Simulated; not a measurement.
# Cu2ZnSnS4, a composed functional: a self-consistent calculation at fixed positions

Program: an electronic-structure code (development build), plane waves with its own PAW datasets. The cell is strained, with displaced atoms. It was generated, and needn't be a real material.

## Input

Lengths are in Å, energies in eV and positions fractional. Keys for the starting density, mixing and convergence are left out.

```yaml
crystal:
  lattice:
    - [-0.013866, 5.477892, -0.097939]
    - [5.452056, -0.013866, 0.005084]
    - [2.71402, 2.829783, -5.453521]
  atoms:
    - { symbol: Cu, position: [0.984251, 0.991875, 0.030307] }
    - { symbol: Cu, position: [0.776762, 0.271674, 0.458686] }
    - { symbol: Zn, position: [0.241999, 0.731353, 0.500243] }
    - { symbol: Sn, position: [0.56815, 0.481039, 0.003037] }
    - { symbol: S, position: [0.409381, 0.884431, 0.773473] }
    - { symbol: S, position: [0.05154, 0.076344, 0.303064] }
    - { symbol: S, position: [0.877792, 0.439722, 0.723951] }
    - { symbol: S, position: [0.65298, 0.607436, 0.257184] }
kpoints:
  mp_grid: { grid: [4, 4, 4], shift: [0.0, 0.0, 0.5] }
magnetization:
  spin_polarized: false
scf:
  occupations: { method: fermi_dirac }
  lower_state_search: "off"
hamiltonian:
  pseudopotentials: { kind: paw }
  xc:
    exchange: { pbe: { weight: 1.0, kappa: 1.277, mu: 0.228 } }
    correlation: lda
basis:
  ecutwfc: 420
```

## Result

- Free energy: -26477.7084 eV per cell, -3309.7135 eV per atom (its zero depends on the PAW datasets)
- Energy extrapolated to zero smearing: -26477.7053 eV per cell
- Valence electrons: 88
- k-points at the start of the run: 32
- Spin: not polarised

Electrons near each atom are the smooth valence density's integral over a sphere (radii in Å: Cu 1.40, Zn 1.40, Sn 1.40, S 1.32). The spheres may overlap, only waves up to 11 Å⁻¹ are summed, and the values aren't ionic charges.

| Atom | Electrons |
|---|---|
| Cu 1 | 18.61 |
| Cu 2 | 19.12 |
| Zn 3 | 11.51 |
| Sn 4 | 12.72 |
| S 5 | 5.38 |
| S 6 | 5.64 |
| S 7 | 5.99 |
| S 8 | 5.72 |

Long-wave Fourier components of the smooth valence density, as its integral over the cell times exp(-iG·r), in electrons:

| h k l | d, Å | Re | Im |
|---|---|---|---|
| 0 0 1 | 5.404 | -0.61 | -7.72 |
| 1 0 1 | 4.957 | 7.38 | -6.22 |
| 0 1 0 | 4.871 | 2.36 | -5.06 |
| 0 1 1 | 4.864 | 4.53 | 3.51 |
| 1 0 0 | 4.815 | 11.4 | 15.5 |
| 1 -1 0 | 3.873 | -1.05 | -4.44 |
| 1 1 1 | 3.854 | -0.20 | -8.24 |
| 1 -1 1 | 3.189 | 44.4 | -15.0 |
| 1 1 2 | 3.174 | 47.7 | 9.60 |
| 1 -1 -1 | 3.109 | 43.1 | 5.48 |
| 1 1 0 | 3.103 | 45.0 | -13.6 |
| 1 0 2 | 3.061 | 3.36 | 3.07 |
| 0 1 -1 | 3.008 | 13.1 | 8.93 |
| 0 1 2 | 3.003 | 10.9 | -9.38 |

This state isn't known to be the ground state.
